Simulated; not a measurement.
# NaFePt2O8, a composed functional: a self-consistent calculation at fixed positions

Program: an electronic-structure code (development build), plane waves with its own PAW datasets. The cell is a known structure type with other elements put in, at an estimated volume. It was generated, and needn't be a real material.

## Input

Lengths are in Å, energies in eV and positions fractional. Keys for the starting density, mixing and convergence are left out.

```yaml
crystal:
  lattice:
    - [3.93232244, 2.59176861, 0.0]
    - [3.93232244, -2.59176861, 0.0]
    - [0.29191247, 0.0, -6.85038115]
  atoms:
    - { symbol: Na, position: [0.0, 0.0, 0.5] }
    - { symbol: Fe, position: [0.0, 0.0, 0.0] }
    - { symbol: Pt, position: [0.3652, 0.3652, 0.77589] }
    - { symbol: Pt, position: [0.6348, 0.6348, 0.22411] }
    - { symbol: O, position: [0.2362, 0.2362, 0.9565] }
    - { symbol: O, position: [0.7638, 0.7638, 0.0435] }
    - { symbol: O, position: [0.2862, 0.2862, 0.5754] }
    - { symbol: O, position: [0.7138, 0.7138, 0.4246] }
    - { symbol: O, position: [0.7285, 0.2359, 0.7952] }
    - { symbol: O, position: [0.7641, 0.2715, 0.2048] }
    - { symbol: O, position: [0.2715, 0.7641, 0.2048] }
    - { symbol: O, position: [0.2359, 0.7285, 0.7952] }
kpoints:
  mp_grid: { grid: [4, 4, 3], shift: [0.0, 0.0, 0.0] }
magnetization:
  spin_polarized: false
scf:
  occupations: { method: fermi_dirac }
  lower_state_search: "off"
hamiltonian:
  pseudopotentials: { kind: paw }
  xc: { exchange: rpw86, correlation: pbe }
basis:
  ecutwfc: 420
```

## Result

- Free energy: -35754.2691 eV per cell, -2979.5224 eV per atom (its zero depends on the PAW datasets)
- Energy extrapolated to zero smearing: -35754.1873 eV per cell
- Valence electrons: 109
- k-points at the start of the run: 17
- Spin: not polarised

Electrons near each atom are the smooth valence density's integral over a sphere (radii in Å: Na 1.40, Fe 1.40, Pt 1.40, O 0.95). The spheres may overlap, only waves up to 11 Å⁻¹ are summed, and the values aren't ionic charges.

| Atom | Electrons |
|---|---|
| Na 1 | 8.40 |
| Fe 2 | 16.97 |
| Pt 3 | 21.50 |
| Pt 4 | 21.50 |
| O 5 | 6.19 |
| O 6 | 6.19 |
| O 7 | 6.19 |
| O 8 | 6.19 |
| O 9 | 6.14 |
| O 10 | 6.14 |
| O 11 | 6.14 |
| O 12 | 6.14 |

Long-wave Fourier components of the smooth valence density, as its integral over the cell times exp(-iG·r), in electrons:

| h k l | d, Å | Re | Im |
|---|---|---|---|
| 0 0 1 | 6.850 | 18.8 | 0.00 |
| 0 1 0 | 4.327 | 1.19 | 0.00 |
| 1 0 0 | 4.327 | 1.19 | 0.00 |
| 1 1 0 | 3.929 | 17.6 | 0.00 |
| 0 1 1 | 3.698 | 30.7 | 0.00 |
| 1 0 1 | 3.698 | 30.7 | 0.00 |
| 0 1 -1 | 3.620 | -19.5 | 0.00 |
| 1 0 -1 | 3.620 | -19.5 | 0.00 |
| 1 1 1 | 3.473 | -19.9 | 0.00 |
| 0 0 2 | 3.425 | -5.23 | 0.00 |
| 1 1 -1 | 3.347 | 36.1 | 0.00 |
| 0 1 2 | 2.717 | 31.2 | 0.00 |
| 1 0 2 | 2.717 | 31.2 | 0.00 |
| 0 1 -2 | 2.655 | 26.3 | 0.00 |

This state isn't known to be the ground state.
